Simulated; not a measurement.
# Cu16Ba4As8, a composed functional: a self-consistent calculation at fixed positions

Program: an electronic-structure code (development build), plane waves with its own PAW datasets. The cell is strained, with displaced atoms. It was generated, and needn't be a real material.

## Input

Lengths are in Å, energies in eV and positions fractional. Keys for the starting density, mixing and convergence are left out.

```yaml
crystal:
  lattice:
    - [6.304678, 3.635902, -0.214285]
    - [-4.246325, 7.34664, -0.084406]
    - [-0.154987, -2.632262, 8.423881]
  atoms:
    - { symbol: Cu, position: [0.140855, 0.12608, 0.436884] }
    - { symbol: Cu, position: [0.073629, 0.580436, 0.393973] }
    - { symbol: Cu, position: [0.572204, 0.865735, 0.421735] }
    - { symbol: Cu, position: [0.581772, 0.375591, 0.436874] }
    - { symbol: Cu, position: [0.446389, 0.657238, 0.588465] }
    - { symbol: Cu, position: [0.420143, 0.153889, 0.559571] }
    - { symbol: Cu, position: [0.91694, 0.375617, 0.574739] }
    - { symbol: Cu, position: [0.925582, 0.867574, 0.591078] }
    - { symbol: Cu, position: [0.20666, 0.297772, 0.295681] }
    - { symbol: Cu, position: [0.246842, 0.817546, 0.361566] }
    - { symbol: Cu, position: [0.688282, 0.0974, 0.309428] }
    - { symbol: Cu, position: [0.70484, 0.566435, 0.314514] }
    - { symbol: Cu, position: [0.294139, 0.39229, 0.665875] }
    - { symbol: Cu, position: [0.274515, 0.92598, 0.654634] }
    - { symbol: Cu, position: [0.748099, 0.184501, 0.706511] }
    - { symbol: Cu, position: [0.773807, 0.656253, 0.636098] }
    - { symbol: Ba, position: [0.029801, 0.981012, 0.014634] }
    - { symbol: Ba, position: [0.008352, 0.503358, 0.001105] }
    - { symbol: Ba, position: [0.495647, 0.755751, 0.011255] }
    - { symbol: Ba, position: [0.503942, 0.245997, 0.011765] }
    - { symbol: As, position: [0.115004, 0.153968, 0.732862] }
    - { symbol: As, position: [0.140947, 0.701735, 0.759547] }
    - { symbol: As, position: [0.637483, 0.939623, 0.751312] }
    - { symbol: As, position: [0.626971, 0.41025, 0.741423] }
    - { symbol: As, position: [0.315915, 0.521868, 0.240919] }
    - { symbol: As, position: [0.375183, 0.094338, 0.272023] }
    - { symbol: As, position: [0.868088, 0.307786, 0.282906] }
    - { symbol: As, position: [0.931632, 0.809229, 0.291532] }
kpoints:
  mp_grid: { grid: [3, 3, 2], shift: [0.0, 0.5, 0.5] }
magnetization:
  spin_polarized: false
scf:
  occupations: { method: fermi_dirac }
  lower_state_search: "off"
hamiltonian:
  pseudopotentials: { kind: paw }
  xc: { exchange: { b88: 0.71, rpw86: 0.29 }, correlation: lda }
basis:
  ecutwfc: 420
```

## Result

- Free energy: -170211.6585 eV per cell, -6078.9878 eV per atom (its zero depends on the PAW datasets)
- Energy extrapolated to zero smearing: -170211.5511 eV per cell
- Valence electrons: 464
- k-points at the start of the run: 9
- Spin: not polarised

Electrons near each atom are the smooth valence density's integral over a sphere (radii in Å: Cu 1.40, Ba 1.40, As 1.40). The spheres may overlap, only waves up to 11 Å⁻¹ are summed, and the values aren't ionic charges.

| Atom | Electrons |
|---|---|
| Cu 1 | 18.89 |
| Cu 2 | 18.63 |
| Cu 3 | 18.44 |
| Cu 4 | 18.63 |
| Cu 5 | 18.45 |
| Cu 6 | 19.03 |
| Cu 7 | 18.51 |
| Cu 8 | 18.60 |
| Cu 9 | 19.23 |
| Cu 10 | 18.79 |
| Cu 11 | 18.79 |
| Cu 12 | 18.52 |
| Cu 13 | 18.60 |
| Cu 14 | 18.78 |
| Cu 15 | 18.96 |
| Cu 16 | 18.66 |
| Ba 17 | 7.48 |
| Ba 18 | 7.51 |
| Ba 19 | 7.42 |
| Ba 20 | 7.48 |
| As 21 | 14.25 |
| As 22 | 14.17 |
| As 23 | 14.19 |
| As 24 | 14.50 |
| As 25 | 14.37 |
| As 26 | 14.66 |
| As 27 | 14.37 |
| As 28 | 14.24 |

Long-wave Fourier components of the smooth valence density, as its integral over the cell times exp(-iG·r), in electrons:

| h k l | d, Å | Re | Im |
|---|---|---|---|
| 0 0 1 | 8.355 | -171 | -3.79 |
| 0 1 0 | 8.185 | -1.43 | -16.5 |
| 1 0 0 | 7.135 | -10.4 | -11.3 |
| 0 1 -1 | 6.815 | 6.66 | -10.3 |
| 1 0 -1 | 6.054 | 20.6 | 6.68 |
| 1 -1 0 | 5.526 | -5.45 | -24.1 |
| 1 1 -1 | 5.248 | 7.92 | -1.64 |
| 1 1 0 | 5.242 | -7.92 | -4.02 |
| 0 1 1 | 5.201 | -6.49 | 11.3 |
| 1 0 1 | 4.960 | -4.23 | 0.09 |
| 1 -1 1 | 4.661 | -2.43 | 26.8 |
| 1 -1 -1 | 4.559 | -6.34 | 13.3 |
| 0 1 -2 | 4.196 | 2.40 | 14.9 |
| 0 0 2 | 4.178 | -70.1 | 0.56 |

This state isn't known to be the ground state.
